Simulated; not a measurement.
# Co6MgP4, PBE: a self-consistent calculation at fixed positions

Program: an electronic-structure code (development build), plane waves with its own PAW datasets. The cell is a slab in vacuum. It was generated, and needn't be a real material.

## Input

Lengths are in Å, energies in eV and positions fractional. Keys for the starting density, mixing and convergence are left out.

```yaml
crystal:
  lattice:
    - [6.692741, 0.0, 0.0]
    - [0.013295, -12.128506, 0.0]
    - [0.0, 0.0, 14.510419]
  atoms:
    - { symbol: Co, position: [0.906581, 0.377872, 0.082352] }
    - { symbol: Co, position: [0.131154, 0.189926, 0.038865] }
    - { symbol: Co, position: [0.799034, 0.187143, 0.040529] }
    - { symbol: Co, position: [0.977873, 0.719858, 0.072834] }
    - { symbol: Co, position: [0.14161, 0.529397, 0.011536] }
    - { symbol: Co, position: [0.780192, 0.56228, 0.001558] }
    - { symbol: Mg, position: [0.435128, 0.404791, 0.090071] }
    - { symbol: P, position: [0.478813, 0.639086, 0.041606] }
    - { symbol: P, position: [0.252598, 0.82518, 0.098446] }
    - { symbol: P, position: [0.688694, 0.846444, 0.08565] }
    - { symbol: P, position: [0.438369, 0.088466, 0.026976] }
kpoints:
  mp_grid: { grid: [3, 2, 1], shift: [0.5, 0.5, 0.0] }
magnetization:
  spin_polarized: false
scf:
  occupations: { method: fermi_dirac }
  lower_state_search: "off"
hamiltonian:
  pseudopotentials: { kind: paw }
  xc: pbe
basis:
  ecutwfc: 420
```

## Result

- Free energy: -35682.8927 eV per cell, -3243.8993 eV per atom (its zero depends on the PAW datasets)
- Energy extrapolated to zero smearing: -35682.3349 eV per cell
- Valence electrons: 132
- k-points at the start of the run: 3
- Spin: not polarised

Electrons near each atom are the smooth valence density's integral over a sphere (radii in Å: Co 1.39, Mg 1.40, P 1.39). The spheres may overlap, only waves up to 11 Å⁻¹ are summed, and the values aren't ionic charges.

| Atom | Electrons |
|---|---|
| Co 1 | 16.07 |
| Co 2 | 16.19 |
| Co 3 | 16.15 |
| Co 4 | 16.28 |
| Co 5 | 16.16 |
| Co 6 | 16.29 |
| Mg 7 | 8.63 |
| P 8 | 4.12 |
| P 9 | 3.97 |
| P 10 | 3.86 |
| P 11 | 3.97 |

Long-wave Fourier components of the smooth valence density, as its integral over the cell times exp(-iG·r), in electrons:

| h k l | d, Å | Re | Im |
|---|---|---|---|
| 0 0 1 | 14.510 | 121 | -37.7 |
| 0 1 0 | 12.129 | -36.3 | -12.8 |
| 0 1 1 | 9.306 | -37.8 | -5.48 |
| 0 1 -1 | 9.306 | -30.1 | -19.9 |
| 0 0 2 | 7.255 | 92.6 | -63.6 |
| 1 0 0 | 6.693 | 39.9 | 11.8 |
| 0 1 2 | 6.226 | -35.7 | 0.42 |
| 0 1 -2 | 6.226 | -19.5 | -23.9 |
| 1 0 1 | 6.077 | 40.4 | -0.15 |
| 1 0 -1 | 6.077 | 34.6 | 22.1 |
| 0 2 0 | 6.064 | -10.1 | -21.1 |
| 1 1 0 | 5.862 | -12.2 | -8.06 |
| 1 -1 0 | 5.857 | -15.2 | -2.27 |
| 0 2 1 | 5.595 | -2.37 | -13.1 |

This state isn't known to be the ground state.
